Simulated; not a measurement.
# Ca2Cl2F2, PBEsol: a self-consistent calculation at fixed positions

Program: an electronic-structure code (development build), plane waves with its own PAW datasets. The cell matches entry 9011173 of the Crystallography Open Database, at 1.029 times its volume per atom.

## Input

Lengths are in Å, energies in eV and positions fractional. Keys for the starting density, mixing and convergence are left out.

```yaml
crystal:
  lattice:
    - [3.931543, 0.0, 0.0]
    - [0.0, 3.931543, 0.0]
    - [0.0, 0.0, 6.883734]
  atoms:
    - { symbol: Ca, position: [0.25, 0.25, 0.1962] }
    - { symbol: Ca, position: [0.75, 0.75, 0.8038] }
    - { symbol: Cl, position: [0.25, 0.25, 0.6432] }
    - { symbol: Cl, position: [0.75, 0.75, 0.3568] }
    - { symbol: F, position: [0.75, 0.25, 0.0] }
    - { symbol: F, position: [0.25, 0.75, 0.0] }
kpoints:
  mp_grid: { grid: [5, 5, 3], shift: [0.0, 0.0, 0.5] }
magnetization:
  spin_polarized: false
scf:
  occupations: { method: gaussian, width: 0.0318 }
  lower_state_search: "off"
hamiltonian:
  pseudopotentials: { kind: paw }
  xc: pbesol
basis:
  ecutwfc: 420
```

## Result

- Free energy: -7323.5290 eV per cell, -1220.5882 eV per atom (its zero depends on the PAW datasets)
- Energy extrapolated to zero smearing: -7323.5290 eV per cell
- Valence electrons: 48
- k-points at the start of the run: 12
- Spin: not polarised

Electrons near each atom are the smooth valence density's integral over a sphere (radii in Å: Ca 1.40, Cl 1.28, F 0.96). The spheres may overlap, only waves up to 11 Å⁻¹ are summed, and the values aren't ionic charges.

| Atom | Electrons |
|---|---|
| Ca 1 | 8.39 |
| Ca 2 | 8.39 |
| Cl 3 | 6.23 |
| Cl 4 | 6.23 |
| F 5 | 6.71 |
| F 6 | 6.71 |

Long-wave Fourier components of the smooth valence density, as its integral over the cell times exp(-iG·r), in electrons:

| h k l | d, Å | Re | Im |
|---|---|---|---|
| 0 0 1 | 6.884 | 11.5 | 0.00 |
| 0 0 2 | 3.442 | 0.19 | 0.00 |
| 0 1 1 | 3.414 | -5.09 | 0.00 |
| 0 1 -1 | 3.414 | 5.09 | 0.00 |
| 1 0 1 | 3.414 | -5.09 | 0.00 |
| 1 0 -1 | 3.414 | 5.09 | 0.00 |
| 1 1 0 | 2.780 | -6.20 | 0.00 |
| 1 -1 0 | 2.780 | 6.20 | 0.00 |
| 0 1 2 | 2.590 | -11.5 | 0.00 |
| 0 1 -2 | 2.590 | 11.5 | 0.00 |
| 1 0 2 | 2.590 | -11.5 | 0.00 |
| 1 0 -2 | 2.590 | 11.5 | 0.00 |
| 1 1 1 | 2.578 | 10.2 | 0.00 |
| 1 1 -1 | 2.578 | 10.2 | 0.00 |

This state isn't known to be the ground state.
